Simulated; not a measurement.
# SiNb3, PBE: a self-consistent calculation at fixed positions

Program: an electronic-structure code (development build), plane waves with its own PAW datasets. The cell matches entry 1538028 of the Crystallography Open Database, at 1.009 times its volume per atom.

## Input

Lengths are in Å, energies in eV and positions fractional. Keys for the starting density, mixing and convergence are left out.

```yaml
crystal:
  lattice:
    - [4.232879, 0.0, 0.0]
    - [0.0, 4.232879, 0.0]
    - [0.0, 0.0, 4.232879]
  atoms:
    - { symbol: Si, position: [0.0, 0.0, 0.0] }
    - { symbol: Nb, position: [0.0, 0.5, 0.5] }
    - { symbol: Nb, position: [0.5, 0.0, 0.5] }
    - { symbol: Nb, position: [0.5, 0.5, 0.0] }
kpoints:
  mp_grid: { grid: [4, 4, 4], shift: [0.5, 0.5, 0.5] }
magnetization:
  spin_polarized: false
scf:
  occupations: { method: fermi_dirac }
  lower_state_search: "off"
hamiltonian:
  pseudopotentials: { kind: paw }
  xc: pbe
basis:
  ecutwfc: 420
```

## Result

- Free energy: -14293.2028 eV per cell, -3573.3007 eV per atom (its zero depends on the PAW datasets)
- Energy extrapolated to zero smearing: -14293.1200 eV per cell
- Valence electrons: 43
- k-points at the start of the run: 4
- Spin: not polarised

Electrons near each atom are the smooth valence density's integral over a sphere (radii in Å: Si 1.40, Nb 1.40). The spheres may overlap, only waves up to 11 Å⁻¹ are summed, and the values aren't ionic charges.

| Atom | Electrons |
|---|---|
| Si 1 | 3.27 |
| Nb 2 | 11.28 |
| Nb 3 | 11.28 |
| Nb 4 | 11.28 |

Long-wave Fourier components of the smooth valence density, as its integral over the cell times exp(-iG·r), in electrons:

| h k l | d, Å | Re | Im |
|---|---|---|---|
| 0 0 1 | 4.233 | -7.07 | 0.00 |
| 0 1 0 | 4.233 | -7.07 | 0.00 |
| 1 0 0 | 4.233 | -7.07 | 0.00 |
| 0 1 1 | 2.993 | -5.64 | 0.00 |
| 0 1 -1 | 2.993 | -5.64 | 0.00 |
| 1 0 1 | 2.993 | -5.64 | 0.00 |
| 1 0 -1 | 2.993 | -5.64 | 0.00 |
| 1 1 0 | 2.993 | -5.64 | 0.00 |
| 1 -1 0 | 2.993 | -5.64 | 0.00 |
| 1 1 1 | 2.444 | 15.9 | 0.00 |
| 1 1 -1 | 2.444 | 15.9 | 0.00 |
| 1 -1 1 | 2.444 | 15.9 | 0.00 |
| 1 -1 -1 | 2.444 | 15.9 | 0.00 |
| 0 0 2 | 2.116 | 12.3 | 0.00 |

This state isn't known to be the ground state.
